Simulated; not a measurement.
# Pb4Te4Pd6, r2SCAN: a self-consistent calculation at fixed positions

Program: an electronic-structure code (development build), plane waves with its own PAW datasets. The cell is strained, with displaced atoms. It was generated, and needn't be a real material.

## Input

Lengths are in Å, energies in eV and positions fractional. Keys for the starting density, mixing and convergence are left out.

```yaml
crystal:
  lattice:
    - [8.546165, -0.071407, 0.085536]
    - [-0.04931, 5.707381, 0.07521]
    - [0.06284, 0.080013, 6.244512]
  atoms:
    - { symbol: Pb, position: [0.238638, 0.758747, 0.7914] }
    - { symbol: Pb, position: [0.722918, 0.257862, 0.186636] }
    - { symbol: Pb, position: [0.225257, 0.268103, 0.251793] }
    - { symbol: Pb, position: [0.736039, 0.768038, 0.718086] }
    - { symbol: Te, position: [0.978959, 0.273138, 0.687377] }
    - { symbol: Te, position: [0.539095, 0.271878, 0.670718] }
    - { symbol: Te, position: [0.468592, 0.783883, 0.339182] }
    - { symbol: Te, position: [0.032081, 0.75109, 0.321681] }
    - { symbol: Pd, position: [0.265431, 0.267192, 0.788426] }
    - { symbol: Pd, position: [0.742378, 0.813821, 0.256788] }
    - { symbol: Pd, position: [0.974747, 0.027799, 0.006169] }
    - { symbol: Pd, position: [0.46828, 0.506212, 0.973962] }
    - { symbol: Pd, position: [0.470121, 0.993216, 0.982356] }
    - { symbol: Pd, position: [0.979717, 0.498937, 0.99479] }
kpoints:
  mp_grid: { grid: [2, 3, 3], shift: [0.5, 0.5, 0.5] }
magnetization:
  spin_polarized: false
scf:
  occupations: { method: fermi_dirac }
  lower_state_search: "off"
hamiltonian:
  pseudopotentials: { kind: paw }
  xc: r2scan
basis:
  ecutwfc: 500
```

## Result

- Free energy: -117579.6816 eV per cell, -8398.5487 eV per atom (its zero depends on the PAW datasets)
- Energy extrapolated to zero smearing: -117579.5964 eV per cell
- Valence electrons: 228
- k-points at the start of the run: 9
- Spin: not polarised

Electrons near each atom are the smooth valence density's integral over a sphere (radii in Å: Pb 1.40, Te 1.40, Pd 1.40). The spheres may overlap, only waves up to 11 Å⁻¹ are summed, and the values aren't ionic charges.

| Atom | Electrons |
|---|---|
| Pb 1 | 12.08 |
| Pb 2 | 12.08 |
| Pb 3 | 11.97 |
| Pb 4 | 11.96 |
| Te 5 | 14.47 |
| Te 6 | 14.41 |
| Te 7 | 14.34 |
| Te 8 | 14.30 |
| Pd 9 | 17.69 |
| Pd 10 | 17.64 |
| Pd 11 | 17.64 |
| Pd 12 | 17.63 |
| Pd 13 | 17.62 |
| Pd 14 | 17.67 |

Long-wave Fourier components of the smooth valence density, as its integral over the cell times exp(-iG·r), in electrons:

| h k l | d, Å | Re | Im |
|---|---|---|---|
| 1 0 0 | 8.544 | -2.27 | -2.00 |
| 0 0 1 | 6.242 | 47.2 | 4.91 |
| 0 1 0 | 5.705 | 3.44 | -2.77 |
| 1 0 1 | 5.090 | 23.3 | -11.0 |
| 1 0 -1 | 4.992 | -18.9 | -1.21 |
| 1 -1 0 | 4.783 | 15.0 | 11.3 |
| 1 1 0 | 4.707 | -21.5 | 5.03 |
| 2 0 0 | 4.272 | 31.6 | 8.34 |
| 0 1 1 | 4.267 | 29.7 | -20.7 |
| 0 1 -1 | 4.157 | -31.3 | 1.17 |
| 1 1 1 | 3.819 | 6.46 | 0.19 |
| 1 -1 -1 | 3.816 | -5.18 | 0.93 |
| 1 -1 1 | 3.777 | 3.33 | 4.82 |
| 1 1 -1 | 3.700 | -1.38 | -3.38 |

This state isn't known to be the ground state.
